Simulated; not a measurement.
# Ga4Zr, r2SCAN: a self-consistent calculation at fixed positions

Program: an electronic-structure code (development build), plane waves with its own PAW datasets. The cell is a known structure type with other elements put in, at an estimated volume. It was generated, and needn't be a real material.

## Input

Lengths are in Å, energies in eV and positions fractional. Keys for the starting density, mixing and convergence are left out.

```yaml
crystal:
  lattice:
    - [0.0, 4.130096, 0.0]
    - [4.130096, 0.0, 0.0]
    - [2.065048, 2.065048, -5.471912]
  atoms:
    - { symbol: Ga, position: [0.381, 0.381, 0.238] }
    - { symbol: Ga, position: [0.619, 0.619, 0.762] }
    - { symbol: Zr, position: [0.0, 0.0, 0.0] }
    - { symbol: Ga, position: [0.75, 0.25, 0.5] }
    - { symbol: Ga, position: [0.25, 0.75, 0.5] }
kpoints:
  mp_grid: { grid: [5, 5, 4], shift: [0.0, 0.0, 0.5] }
magnetization:
  spin_polarized: false
scf:
  occupations: { method: gaussian, width: 0.2179 }
  lower_state_search: "off"
hamiltonian:
  pseudopotentials: { kind: paw }
  xc: r2scan
basis:
  ecutwfc: 500
```

## Result

- Free energy: -19355.9825 eV per cell, -3871.1965 eV per atom (its zero depends on the PAW datasets)
- Energy extrapolated to zero smearing: -19355.9420 eV per cell
- Valence electrons: 64
- k-points at the start of the run: 30
- Spin: not polarised

Electrons near each atom are the smooth valence density's integral over a sphere (radii in Å: Ga 1.40, Zr 1.40). The spheres may overlap, only waves up to 11 Å⁻¹ are summed, and the values aren't ionic charges.

| Atom | Electrons |
|---|---|
| Ga 1 | 12.33 |
| Ga 2 | 12.33 |
| Zr 3 | 9.74 |
| Ga 4 | 12.22 |
| Ga 5 | 12.22 |

Long-wave Fourier components of the smooth valence density, as its integral over the cell times exp(-iG·r), in electrons:

| h k l | d, Å | Re | Im |
|---|---|---|---|
| 0 0 1 | 5.472 | -11.8 | 0.00 |
| 0 1 0 | 3.864 | -7.62 | 0.00 |
| 0 1 1 | 3.864 | -7.61 | 0.00 |
| 1 0 0 | 3.864 | -7.62 | 0.00 |
| 1 0 1 | 3.864 | -7.61 | 0.00 |
| 1 1 1 | 2.920 | 5.60 | 0.00 |
| 1 -1 0 | 2.920 | 5.60 | 0.00 |
| 0 0 2 | 2.736 | 5.36 | 0.00 |
| 0 1 2 | 2.734 | 15.9 | 0.00 |
| 0 1 -1 | 2.734 | 15.9 | 0.00 |
| 1 0 2 | 2.734 | 15.9 | 0.00 |
| 1 0 -1 | 2.734 | 15.9 | 0.00 |
| 1 1 0 | 2.576 | 22.6 | 0.00 |
| 1 1 2 | 2.576 | 22.6 | 0.00 |

This state isn't known to be the ground state.
